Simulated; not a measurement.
# BiSe, CAM-B3LYP: a self-consistent calculation at fixed positions

Program: an electronic-structure code (development build), plane waves with its own PAW datasets. The cell is a known structure type with other elements put in, at an estimated volume. It was generated, and needn't be a real material.

## Input

Lengths are in Å, energies in eV and positions fractional. Keys for the starting density, mixing and convergence are left out.

```yaml
crystal:
  lattice:
    - [0.0, 3.3099, 3.3099]
    - [3.3099, 0.0, 3.3099]
    - [3.3099, 3.3099, 0.0]
  atoms:
    - { symbol: Bi, position: [0.25, 0.25, 0.25] }
    - { symbol: Se, position: [0.0, 0.0, 0.0] }
kpoints:
  mp_grid: { grid: [3, 3, 3], shift: [0, 0, 0] }
magnetization:
  spin_polarized: false
scf:
  occupations: { method: gaussian, width: 0.1282 }
hamiltonian:
  pseudopotentials: { kind: paw }
  xc: cam_b3lyp
basis:
  ecutwfc: 420
```

## Result

The hybrid ran on the mesh above. Its free energy and density were then corrected to a 5×5×5 mesh, by adding the change that a BLYP run showed between the two meshes.

- Free energy: -17912.3359 eV per cell, -8956.1680 eV per atom (its zero depends on the PAW datasets)
- Valence electrons: 31
- k-points at the start of the run: 4
- Spin: not polarised

Electrons near each atom are the smooth valence density's integral over a sphere (radii in Å: Bi 1.40, Se 1.40). The spheres may overlap, only waves up to 11 Å⁻¹ are summed, and the values aren't ionic charges.

| Atom | Electrons |
|---|---|
| Bi 1 | 12.65 |
| Se 2 | 14.97 |

Long-wave Fourier components of the smooth valence density, as its integral over the cell times exp(-iG·r), in electrons:

| h k l | d, Å | Re | Im |
|---|---|---|---|
| 0 0 1 | 3.822 | 12.4 | -9.71 |
| 0 1 0 | 3.822 | 12.4 | -9.71 |
| 1 0 0 | 3.822 | 12.4 | -9.71 |
| 1 1 1 | 3.822 | 12.4 | 9.71 |
| 0 1 1 | 3.310 | 2.91 | 0.00 |
| 1 0 1 | 3.310 | 2.91 | 0.00 |
| 1 1 0 | 3.310 | 2.91 | 0.00 |
| 0 1 -1 | 2.341 | 14.8 | 0.00 |
| 1 0 -1 | 2.341 | 14.8 | 0.00 |
| 1 1 2 | 2.341 | 14.8 | 0.00 |
| 1 -1 0 | 2.341 | 14.8 | 0.00 |
| 1 2 1 | 2.341 | 14.8 | 0.00 |
| 2 1 1 | 2.341 | 14.8 | 0.00 |
| 0 1 2 | 1.996 | 7.73 | 4.39 |

This state isn't known to be the ground state.
